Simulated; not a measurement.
# W2Ru6, LDA with spin-orbit coupling: a self-consistent calculation at fixed positions

Program: an electronic-structure code (development build), plane waves with its own PAW datasets. The cell is a known structure type with other elements put in, at an estimated volume. It was generated, and needn't be a real material.

## Input

Lengths are in Å, energies in eV and positions fractional. Keys for the starting density, mixing and convergence are left out.

```yaml
crystal:
  lattice:
    - [2.319199, 4.016968, 0.0]
    - [-2.319199, 4.016968, 0.0]
    - [0.0, 0.0, 4.430498]
  atoms:
    - { symbol: W, position: [0.3333, 0.3334, 0.25], spin: 1, spin_axis: [0.0, 0.0, 1.0] }
    - { symbol: W, position: [0.6666, 0.6667, 0.75], spin: 1, spin_axis: [0.0, 0.0, 1.0] }
    - { symbol: Ru, position: [0.833, 0.833, 0.25], spin: 2, spin_axis: [0.0, 0.0, 1.0] }
    - { symbol: Ru, position: [0.167, 0.666, 0.75], spin: 2, spin_axis: [0.0, 0.0, 1.0] }
    - { symbol: Ru, position: [0.334, 0.833, 0.25], spin: 2, spin_axis: [0.0, 0.0, 1.0] }
    - { symbol: Ru, position: [0.167, 0.167, 0.75], spin: 2, spin_axis: [0.0, 0.0, 1.0] }
    - { symbol: Ru, position: [0.833, 0.334, 0.25], spin: 2, spin_axis: [0.0, 0.0, 1.0] }
    - { symbol: Ru, position: [0.666, 0.167, 0.75], spin: 2, spin_axis: [0.0, 0.0, 1.0] }
kpoints:
  mp_grid: { grid: [5, 5, 4], shift: [0.0, 0.0, 0.5] }
magnetization:
  noncollinear: true
  spin_orbit: true
scf:
  occupations: { method: fermi_dirac }
hamiltonian:
  pseudopotentials: { kind: paw_fr }
  xc: lda
basis:
  ecutwfc: 420
```

## Result

- Free energy: -54848.5785 eV per cell, -6856.0723 eV per atom (its zero depends on the PAW datasets)
- Energy extrapolated to zero smearing: -54848.4804 eV per cell
- Valence electrons: 124
- k-points at the start of the run: 30
- Spin: spinor wavefunctions, with every site's spin moment under 0.01 μB

Electrons near each atom are the smooth valence density's integral over a sphere (radii in Å: W 1.40, Ru 1.40). The spheres may overlap, only waves up to 11 Å⁻¹ are summed, and the values aren't ionic charges.

| Atom | Electrons |
|---|---|
| W 1 | 14.31 |
| W 2 | 14.31 |
| Ru 3 | 17.05 |
| Ru 4 | 17.05 |
| Ru 5 | 17.05 |
| Ru 6 | 17.05 |
| Ru 7 | 17.05 |
| Ru 8 | 17.05 |

Long-wave Fourier components of the smooth valence density, as its integral over the cell times exp(-iG·r), in electrons:

| h k l | d, Å | Re | Im |
|---|---|---|---|
| 0 1 0 | 4.017 | 2.10 | 0.00 |
| 1 0 0 | 4.017 | 2.10 | 0.00 |
| 1 1 0 | 4.017 | 2.11 | 0.00 |
| 0 1 1 | 2.976 | 4.01 | 0.00 |
| 0 1 -1 | 2.976 | -4.01 | 0.00 |
| 1 0 1 | 2.976 | 4.01 | 0.00 |
| 1 0 -1 | 2.976 | -4.01 | 0.00 |
| 1 1 1 | 2.976 | -4.01 | 0.00 |
| 1 1 -1 | 2.976 | 4.01 | 0.00 |
| 1 -1 0 | 2.319 | -4.18 | 0.01 |
| 1 2 0 | 2.319 | -4.18 | 0.00 |
| 2 1 0 | 2.319 | -4.18 | 0.00 |
| 0 0 2 | 2.215 | -50.6 | 0.00 |
| 0 2 0 | 2.009 | -21.4 | 0.00 |

This state isn't known to be the ground state.
